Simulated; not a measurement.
# Ba4OSb2, PBE with spin-orbit coupling: a self-consistent calculation at fixed positions

Program: an electronic-structure code (development build), plane waves with its own PAW datasets. The cell is strained, with displaced atoms. It was generated, and needn't be a real material.

## Input

Lengths are in Å, energies in eV and positions fractional. Keys for the starting density, mixing and convergence are left out.

```yaml
crystal:
  lattice:
    - [-0.098949, 5.117239, -0.002936]
    - [4.886672, -0.098949, -0.214614]
    - [2.770276, 2.514294, -8.922363]
  atoms:
    - { symbol: Ba, position: [0.339439, 0.269044, 0.369978] }
    - { symbol: Ba, position: [0.69244, 0.621495, 0.657332] }
    - { symbol: O, position: [0.43532, 0.448858, 0.99434] }
    - { symbol: Sb, position: [0.173047, 0.088286, 0.739249] }
    - { symbol: Sb, position: [0.850598, 0.832142, 0.275108] }
    - { symbol: Ba, position: [0.503865, 0.00845, 0.003363] }
    - { symbol: Ba, position: [0.981084, 0.464703, 0.025806] }
kpoints:
  mp_grid: { grid: [4, 4, 2], shift: [0.0, 0.5, 0.0] }
magnetization:
  noncollinear: true
  spin_orbit: true
scf:
  occupations: { method: cold, width: 0.0455 }
hamiltonian:
  pseudopotentials: { kind: paw_fr }
  xc: pbe
basis:
  ecutwfc: 420
```

## Result

- Free energy: -37364.9758 eV per cell, -5337.8537 eV per atom (its zero depends on the PAW datasets)
- Energy extrapolated to zero smearing: -37364.9758 eV per cell
- Valence electrons: 76
- k-points at the start of the run: 16
- Spin: spinor wavefunctions, with every site's spin moment under 0.01 μB

Electrons near each atom are the smooth valence density's integral over a sphere (radii in Å: Ba 1.40, O 0.95, Sb 1.40). The spheres may overlap, only waves up to 11 Å⁻¹ are summed, and the values aren't ionic charges.

| Atom | Electrons |
|---|---|
| Ba 1 | 7.38 |
| Ba 2 | 7.38 |
| O 3 | 5.71 |
| Sb 4 | 13.27 |
| Sb 5 | 13.29 |
| Ba 6 | 7.61 |
| Ba 7 | 7.57 |

Long-wave Fourier components of the smooth valence density, as its integral over the cell times exp(-iG·r), in electrons:

| h k l | d, Å | Re | Im |
|---|---|---|---|
| 0 0 1 | 8.789 | 9.27 | -0.28 |
| 1 0 1 | 4.915 | 8.76 | -3.66 |
| 1 0 0 | 4.906 | 2.17 | -1.67 |
| 0 1 1 | 4.801 | 4.88 | -0.97 |
| 0 1 0 | 4.592 | 5.86 | -1.12 |
| 0 0 2 | 4.394 | -8.48 | 0.78 |
| 0 1 2 | 3.916 | -13.2 | -3.20 |
| 1 0 2 | 3.860 | -10.4 | -3.20 |
| 1 0 -1 | 3.846 | -14.9 | -0.03 |
| 1 -1 0 | 3.599 | 23.2 | -9.54 |
| 0 1 -1 | 3.595 | -12.0 | -4.27 |
| 1 1 1 | 3.459 | 23.1 | 7.03 |
| 1 -1 -1 | 3.404 | -14.5 | 3.33 |
| 1 1 2 | 3.291 | -9.34 | 3.55 |

This state isn't known to be the ground state.
